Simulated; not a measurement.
# FeTeAg2S4, PBE: a self-consistent calculation at fixed positions

Program: an electronic-structure code (development build), plane waves with its own PAW datasets. The cell is a known structure type with other elements put in, at an estimated volume. It was generated, and needn't be a real material.

## Input

Lengths are in Å, energies in eV and positions fractional. Keys for the starting density, mixing and convergence are left out.

```yaml
crystal:
  lattice:
    - [0.0, 5.763779, 0.0]
    - [5.763779, 0.0, 0.0]
    - [2.881889, 2.881889, -5.502702]
  atoms:
    - { symbol: Fe, position: [0.0, 0.0, 0.0] }
    - { symbol: Te, position: [0.5, 0.5, 0.0] }
    - { symbol: Ag, position: [0.25, 0.75, 0.5] }
    - { symbol: Ag, position: [0.75, 0.25, 0.5] }
    - { symbol: S, position: [0.377, 0.377, 0.736] }
    - { symbol: S, position: [0.623, 0.113, 0.264] }
    - { symbol: S, position: [0.887, 0.887, 0.736] }
    - { symbol: S, position: [0.113, 0.623, 0.264] }
kpoints:
  mp_grid: { grid: [4, 4, 3], shift: [0.5, 0.5, 0.5] }
magnetization:
  spin_polarized: false
scf:
  occupations: { method: fermi_dirac }
  lower_state_search: "off"
hamiltonian:
  pseudopotentials: { kind: paw }
  xc: pbe
basis:
  ecutwfc: 420
```

## Result

- Free energy: -30247.7218 eV per cell, -3780.9652 eV per atom (its zero depends on the PAW datasets)
- Energy extrapolated to zero smearing: -30247.5607 eV per cell
- Valence electrons: 94
- k-points at the start of the run: 16
- Spin: not polarised

Electrons near each atom are the smooth valence density's integral over a sphere (radii in Å: Fe 1.40, Te 1.40, Ag 1.40, S 1.32). The spheres may overlap, only waves up to 11 Å⁻¹ are summed, and the values aren't ionic charges.

| Atom | Electrons |
|---|---|
| Fe 1 | 15.23 |
| Te 2 | 13.99 |
| Ag 3 | 18.24 |
| Ag 4 | 18.24 |
| S 5 | 5.37 |
| S 6 | 5.37 |
| S 7 | 5.37 |
| S 8 | 5.37 |

Long-wave Fourier components of the smooth valence density, as its integral over the cell times exp(-iG·r), in electrons:

| h k l | d, Å | Re | Im |
|---|---|---|---|
| 0 0 1 | 5.503 | -7.43 | 0.00 |
| 0 1 0 | 5.106 | 1.63 | 0.00 |
| 0 1 1 | 5.106 | 1.63 | 0.00 |
| 1 0 0 | 5.106 | 1.63 | 0.00 |
| 1 0 1 | 5.106 | 1.63 | 0.00 |
| 1 -1 0 | 4.076 | -5.48 | 0.00 |
| 1 1 1 | 4.076 | -5.48 | 0.00 |
| 1 1 2 | 3.275 | 48.6 | -11.9 |
| 1 -1 1 | 3.275 | 48.6 | 11.9 |
| 1 -1 -1 | 3.275 | 48.6 | -11.9 |
| 1 1 0 | 3.275 | 48.6 | 11.9 |
| 0 1 2 | 3.095 | 1.83 | 0.00 |
| 1 0 2 | 3.095 | 1.83 | 0.00 |
| 0 1 -1 | 3.095 | 1.83 | 0.00 |

This state isn't known to be the ground state.
